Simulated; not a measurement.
# Pd2S2Bi, PBE +U: a self-consistent calculation at fixed positions

Program: an electronic-structure code (development build), plane waves with its own PAW datasets. The cell is a known structure type with other elements put in, then strained and with its atoms displaced. It was generated, and needn't be a real material.

## Input

Lengths are in Å, energies in eV and positions fractional. Keys for the starting density, mixing and convergence are left out.

```yaml
crystal:
  lattice:
    - [-0.000143, 3.902806, 0.017646]
    - [3.860505, -0.000143, -0.000762]
    - [1.931464, 1.921619, -6.525503]
  atoms:
    - { symbol: Pd, position: [0.766894, 0.199739, 0.493215] }
    - { symbol: Pd, position: [0.196864, 0.786193, 0.534976] }
    - { symbol: S, position: [0.42361, 0.304014, 0.244881] }
    - { symbol: S, position: [0.714183, 0.705536, 0.730589] }
    - { symbol: Bi, position: [0.0462, 0.007514, 0.018095] }
kpoints:
  mp_grid: { grid: [5, 5, 3], shift: [0.5, 0.5, 0.5] }
magnetization:
  spin_polarized: true
scf:
  occupations: { method: fermi_dirac }
hamiltonian:
  pseudopotentials: { kind: paw }
  xc: pbe
  hubbard:
    projectors: all-electron-ortho-atomic
    sites:
      - { species: Pd, l: d, u_eff: 1.38 }
      - { species: S, l: p, u_eff: 0.0 }
    v: [{ species: [Pd, S], l: [d, p], v: 0.43, r_cut: 2.379 }]
basis:
  ecutwfc: 420
```

## Result

- Free energy: -28143.7104 eV per cell, -5628.7421 eV per atom (its zero depends on the PAW datasets)
- Energy extrapolated to zero smearing: -28143.6563 eV per cell
- Valence electrons: 63
- k-points at the start of the run: 38
- Spin: collinear, with every site's spin moment under 0.01 μB

Electrons near each atom are the smooth valence density's integral over a sphere (radii in Å: Pd 1.40, S 1.32, Bi 1.40). The spheres may overlap, only waves up to 11 Å⁻¹ are summed, and the values aren't ionic charges.

| Atom | Electrons |
|---|---|
| Pd 1 | 17.71 |
| Pd 2 | 17.90 |
| S 3 | 5.32 |
| S 4 | 5.94 |
| Bi 5 | 12.56 |

Long-wave Fourier components of the smooth valence density, as its integral over the cell times exp(-iG·r), in electrons:

| h k l | d, Å | Re | Im |
|---|---|---|---|
| 0 0 1 | 6.534 | -20.0 | 1.39 |
| 1 0 0 | 3.749 | 11.1 | -0.27 |
| 1 0 1 | 3.730 | 1.31 | -1.94 |
| 0 1 1 | 3.703 | -7.67 | -1.33 |
| 0 1 0 | 3.702 | 14.5 | -0.10 |
| 0 0 2 | 3.267 | 26.1 | -7.10 |
| 1 0 -1 | 2.920 | 3.19 | -4.87 |
| 1 0 2 | 2.894 | 8.74 | -4.51 |
| 0 1 2 | 2.890 | 20.4 | -3.34 |
| 0 1 -1 | 2.889 | 8.87 | -0.37 |
| 1 -1 0 | 2.745 | -8.34 | -4.64 |
| 1 1 1 | 2.744 | -11.4 | -6.00 |
| 1 -1 -1 | 2.537 | 23.3 | 1.25 |
| 1 1 0 | 2.536 | 24.0 | 2.06 |

This state isn't known to be the ground state.
